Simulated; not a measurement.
# InI3Mn, PBE: a self-consistent calculation at fixed positions

Program: an electronic-structure code (development build), plane waves with its own PAW datasets. The cell is a crystal's, with a point defect. It was generated, and needn't be a real material.

## Input

Lengths are in Å, energies in eV and positions fractional. Keys for the starting density, mixing and convergence are left out.

```yaml
crystal:
  lattice:
    - [6.124778, 0.002155, 0.064867]
    - [0.002155, 6.195816, 0.021777]
    - [0.064867, 0.021777, 6.148048]
  atoms:
    - { symbol: In, position: [0.516783, 0.477472, 0.471433] }
    - { symbol: I, position: [0.00953, 0.496814, 0.497298] }
    - { symbol: I, position: [0.502437, 0.995157, 0.524535] }
    - { symbol: I, position: [0.494823, 0.506567, 0.989568] }
    - { symbol: Mn, position: [0.983017, 0.004346, 0.98969] }
kpoints:
  mp_grid: { grid: [3, 3, 3], shift: [0.0, 0.0, 0.0] }
magnetization:
  spin_polarized: false
scf:
  occupations: { method: fermi_dirac }
  lower_state_search: "off"
hamiltonian:
  pseudopotentials: { kind: paw }
  xc: pbe
basis:
  ecutwfc: 420
```

## Result

- Free energy: -32030.0276 eV per cell, -6406.0055 eV per atom (its zero depends on the PAW datasets)
- Energy extrapolated to zero smearing: -32029.6573 eV per cell
- Valence electrons: 79
- k-points at the start of the run: 14
- Spin: not polarised

Electrons near each atom are the smooth valence density's integral over a sphere (radii in Å: In 1.40, I 1.40, Mn 1.40). The spheres may overlap, only waves up to 11 Å⁻¹ are summed, and the values aren't ionic charges.

| Atom | Electrons |
|---|---|
| In 1 | 11.26 |
| I 2 | 15.05 |
| I 3 | 15.05 |
| I 4 | 15.06 |
| Mn 5 | 13.58 |

Long-wave Fourier components of the smooth valence density, as its integral over the cell times exp(-iG·r), in electrons:

| h k l | d, Å | Re | Im |
|---|---|---|---|
| 0 1 0 | 6.196 | -12.4 | -1.16 |
| 0 0 1 | 6.147 | -12.2 | 1.90 |
| 1 0 0 | 6.124 | -12.5 | 1.44 |
| 1 0 1 | 4.385 | 8.38 | -0.10 |
| 0 1 1 | 4.379 | 8.31 | 5.29 |
| 1 1 0 | 4.357 | 8.66 | 1.53 |
| 1 -1 0 | 4.354 | 8.32 | 1.86 |
| 0 1 -1 | 4.348 | 8.92 | -2.46 |
| 1 0 -1 | 4.293 | 8.20 | 1.02 |
| 1 1 1 | 3.588 | 37.5 | -1.43 |
| 1 -1 1 | 3.570 | 36.8 | 1.40 |
| 1 -1 -1 | 3.536 | 37.8 | 4.54 |
| 1 1 -1 | 3.521 | 36.9 | 1.80 |
| 0 2 0 | 3.098 | 49.1 | 1.76 |

This state isn't known to be the ground state.
